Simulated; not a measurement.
# Ru2OsHf3Si3, r2SCAN: a self-consistent calculation at fixed positions

Program: an electronic-structure code (development build), plane waves with its own PAW datasets. The cell is a crystal's, with a point defect. It was generated, and needn't be a real material.

## Input

Lengths are in Å, energies in eV and positions fractional. Keys for the starting density, mixing and convergence are left out.

```yaml
crystal:
  lattice:
    - [3.496704, 5.916576, 0.14414]
    - [-3.249779, 5.774013, -0.024404]
    - [0.092589, 0.037976, 3.783475]
  atoms:
    - { symbol: Ru, position: [0.23458, 0.781867, 0.991546] }
    - { symbol: Ru, position: [0.749488, 0.97714, 0.951493] }
    - { symbol: Os, position: [0.996801, 0.223929, 0.010279] }
    - { symbol: Hf, position: [0.577557, 0.401003, 0.51961] }
    - { symbol: Hf, position: [0.418189, 0.990853, 0.512734] }
    - { symbol: Hf, position: [0.011105, 0.57137, 0.498815] }
    - { symbol: Si, position: [0.019343, 0.033407, 0.503519] }
    - { symbol: Si, position: [0.344786, 0.312229, 0.022321] }
    - { symbol: Si, position: [0.657589, 0.690853, 0.019507] }
kpoints:
  mp_grid: { grid: [3, 3, 5], shift: [0.0, 0.0, 0.5] }
magnetization:
  spin_polarized: false
scf:
  occupations: { method: fermi_dirac, width: 0.087 }
  lower_state_search: "off"
hamiltonian:
  pseudopotentials: { kind: paw }
  xc: r2scan
basis:
  ecutwfc: 500
```

## Result

- Free energy: -72301.5550 eV per cell, -8033.5061 eV per atom (its zero depends on the PAW datasets)
- Energy extrapolated to zero smearing: -72301.5254 eV per cell
- Valence electrons: 138
- k-points at the start of the run: 23
- Spin: not polarised

Electrons near each atom are the smooth valence density's integral over a sphere (radii in Å: Ru 1.40, Os 1.40, Hf 1.40, Si 1.40). The spheres may overlap, only waves up to 11 Å⁻¹ are summed, and the values aren't ionic charges.

| Atom | Electrons |
|---|---|
| Ru 1 | 15.33 |
| Ru 2 | 15.34 |
| Os 3 | 15.25 |
| Hf 4 | 23.88 |
| Hf 5 | 24.13 |
| Hf 6 | 23.85 |
| Si 7 | 4.40 |
| Si 8 | 3.73 |
| Si 9 | 3.83 |

Long-wave Fourier components of the smooth valence density, as its integral over the cell times exp(-iG·r), in electrons:

| h k l | d, Å | Re | Im |
|---|---|---|---|
| 1 0 0 | 5.943 | -2.80 | -2.12 |
| 1 1 0 | 5.841 | -2.80 | -0.01 |
| 0 1 0 | 5.733 | 3.01 | -0.55 |
| 0 0 1 | 3.780 | -23.7 | 6.82 |
| 2 1 0 | 3.433 | -28.8 | 10.2 |
| 1 -1 0 | 3.368 | -28.7 | -14.0 |
| 1 2 0 | 3.312 | -23.3 | -22.8 |
| 1 0 1 | 3.268 | 18.8 | -2.07 |
| 0 1 -1 | 3.204 | 24.2 | 0.77 |
| 1 1 1 | 3.200 | 17.9 | -0.78 |
| 1 1 -1 | 3.146 | 23.8 | -3.32 |
| 1 0 -1 | 3.116 | 24.0 | 5.35 |
| 0 1 1 | 3.110 | 23.1 | 6.60 |
| 2 0 0 | 2.971 | 25.8 | -3.70 |

This state isn't known to be the ground state.
